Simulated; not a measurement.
# Tl3Y3Zn3, r2SCAN: a self-consistent calculation at fixed positions

Program: an electronic-structure code (development build), plane waves with its own PAW datasets. The cell is a known structure type with other elements put in, then strained and with its atoms displaced. It was generated, and needn't be a real material.

## Input

Lengths are in Å, energies in eV and positions fractional. Keys for the starting density, mixing and convergence are left out.

```yaml
crystal:
  lattice:
    - [3.708859, 6.654555, -0.106189]
    - [-3.824316, 6.721214, 0.016198]
    - [-0.07499, -0.031835, 4.694481]
  atoms:
    - { symbol: Tl, position: [0.377496, 0.288795, 0.572568] }
    - { symbol: Tl, position: [0.67328, 0.668881, 0.449004] }
    - { symbol: "Y", position: [0.601401, 0.444077, 0.96239] }
    - { symbol: "Y", position: [0.389633, 0.013111, 0.038715] }
    - { symbol: "Y", position: [0.013877, 0.541407, 0.972972] }
    - { symbol: Tl, position: [0.011838, 0.008649, 0.025389] }
    - { symbol: Zn, position: [0.25201, 0.75403, 0.460715] }
    - { symbol: Zn, position: [0.705376, 0.029638, 0.53522] }
    - { symbol: Zn, position: [0.977274, 0.22801, 0.501482] }
kpoints:
  mp_grid: { grid: [3, 3, 4], shift: [0.5, 0.0, 0.5] }
magnetization:
  spin_polarized: false
scf:
  occupations: { method: gaussian, width: 0.108 }
  lower_state_search: "off"
hamiltonian:
  pseudopotentials: { kind: paw }
  xc: r2scan
basis:
  ecutwfc: 500
```

## Result

- Free energy: -55932.8365 eV per cell, -6214.7596 eV per atom (its zero depends on the PAW datasets)
- Energy extrapolated to zero smearing: -55932.8310 eV per cell
- Valence electrons: 108
- k-points at the start of the run: 18
- Spin: not polarised

Electrons near each atom are the smooth valence density's integral over a sphere (radii in Å: Tl 1.40, Y 1.40, Zn 1.40). The spheres may overlap, only waves up to 11 Å⁻¹ are summed, and the values aren't ionic charges.

| Atom | Electrons |
|---|---|
| Tl 1 | 11.60 |
| Tl 2 | 11.49 |
| Y 3 | 8.72 |
| Y 4 | 8.78 |
| Y 5 | 8.68 |
| Tl 6 | 11.44 |
| Zn 7 | 11.04 |
| Zn 8 | 11.31 |
| Zn 9 | 11.10 |

Long-wave Fourier components of the smooth valence density, as its integral over the cell times exp(-iG·r), in electrons:

| h k l | d, Å | Re | Im |
|---|---|---|---|
| 1 1 0 | 6.687 | 5.07 | -5.88 |
| 0 1 0 | 6.612 | 7.38 | -5.19 |
| 1 0 0 | 6.512 | 0.37 | 1.25 |
| 0 0 1 | 4.692 | -16.1 | 0.78 |
| 1 0 -1 | 3.871 | 8.86 | -2.19 |
| 1 1 -1 | 3.866 | 9.60 | -1.49 |
| 1 2 0 | 3.866 | 11.7 | 7.85 |
| 0 1 1 | 3.866 | 7.03 | -2.42 |
| 1 1 1 | 3.816 | -7.91 | -6.49 |
| 2 1 0 | 3.806 | 11.9 | -12.2 |
| 0 1 -1 | 3.788 | -10.9 | 3.83 |
| 1 -1 0 | 3.765 | 3.37 | 1.75 |
| 1 0 1 | 3.745 | 6.24 | -6.46 |
| 2 2 0 | 3.343 | 4.27 | -10.1 |

This state isn't known to be the ground state.
